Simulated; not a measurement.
# WFeBa2O6, a composed functional: a self-consistent calculation at fixed positions

Program: an electronic-structure code (development build), plane waves with its own PAW datasets. The cell is strained, with displaced atoms. It was generated, and needn't be a real material.

## Input

Lengths are in Å, energies in eV and positions fractional. Keys for the starting density, mixing and convergence are left out.

```yaml
crystal:
  lattice:
    - [-2.998469, 2.928704, 4.153436]
    - [2.882795, -2.829798, 4.001454]
    - [2.856571, 2.6879, -4.083383]
  atoms:
    - { symbol: W, position: [0.029781, 0.031531, 0.038666] }
    - { symbol: Fe, position: [0.538705, 0.506652, 0.050475] }
    - { symbol: Ba, position: [0.709441, 0.216907, 0.458148] }
    - { symbol: Ba, position: [0.295572, 0.785647, 0.566547] }
    - { symbol: O, position: [0.277062, 0.234346, 0.47796] }
    - { symbol: O, position: [0.227984, 0.750955, 0.962414] }
    - { symbol: O, position: [0.796823, 0.823108, 0.593755] }
    - { symbol: O, position: [0.768096, 0.25181, 0.982262] }
    - { symbol: O, position: [0.222052, 0.2289, 0.986893] }
    - { symbol: O, position: [0.724977, 0.75455, 0.967098] }
kpoints:
  mp_grid: { grid: [2, 2, 3], shift: [0, 0, 0] }
magnetization:
  spin_polarized: false
scf:
  occupations: { method: fermi_dirac }
hamiltonian:
  pseudopotentials: { kind: paw }
  xc:
    exchange: hjs_pbesol
    correlation: pbesol
    exx: { coeff: 0.201, omega: 0.163 }
basis:
  ecutwfc: 420
```

## Result

The hybrid ran on the mesh above. Its free energy and density were then corrected to a 4×4×5 mesh, by adding the change that a PBEsol run showed between the two meshes.

- Free energy: -29888.4787 eV per cell, -2988.8479 eV per atom (its zero depends on the PAW datasets)
- Valence electrons: 86
- k-points at the start of the run: 8
- Spin: not polarised

Electrons near each atom are the smooth valence density's integral over a sphere (radii in Å: W 1.40, Fe 1.40, Ba 1.40, O 0.95). The spheres may overlap, only waves up to 11 Å⁻¹ are summed, and the values aren't ionic charges.

| Atom | Electrons |
|---|---|
| W 1 | 14.27 |
| Fe 2 | 15.43 |
| Ba 3 | 7.44 |
| Ba 4 | 7.46 |
| O 5 | 5.89 |
| O 6 | 5.71 |
| O 7 | 5.90 |
| O 8 | 5.74 |
| O 9 | 5.83 |
| O 10 | 5.70 |

Long-wave Fourier components of the smooth valence density, as its integral over the cell times exp(-iG·r), in electrons:

| h k l | d, Å | Re | Im |
|---|---|---|---|
| 1 0 -1 | 4.751 | 0.41 | -0.61 |
| 1 0 0 | 4.673 | -4.40 | 1.42 |
| 0 1 0 | 4.629 | 2.71 | -1.78 |
| 0 1 -1 | 4.571 | 1.58 | -3.33 |
| 1 -1 0 | 4.112 | 21.4 | -1.99 |
| 1 1 -1 | 4.075 | 21.7 | -5.96 |
| 0 0 1 | 3.914 | 22.3 | 0.00 |
| 2 0 -1 | 2.950 | 15.4 | -4.97 |
| 1 -1 -1 | 2.866 | 16.4 | 3.20 |
| 0 2 -1 | 2.843 | 14.8 | 2.73 |
| 1 1 -2 | 2.826 | 14.5 | 2.55 |
| 1 1 0 | 2.820 | 14.7 | -4.29 |
| 1 -1 1 | 2.805 | 13.1 | -4.53 |
| 2 -1 -1 | 2.508 | -1.87 | 1.63 |

This state isn't known to be the ground state.
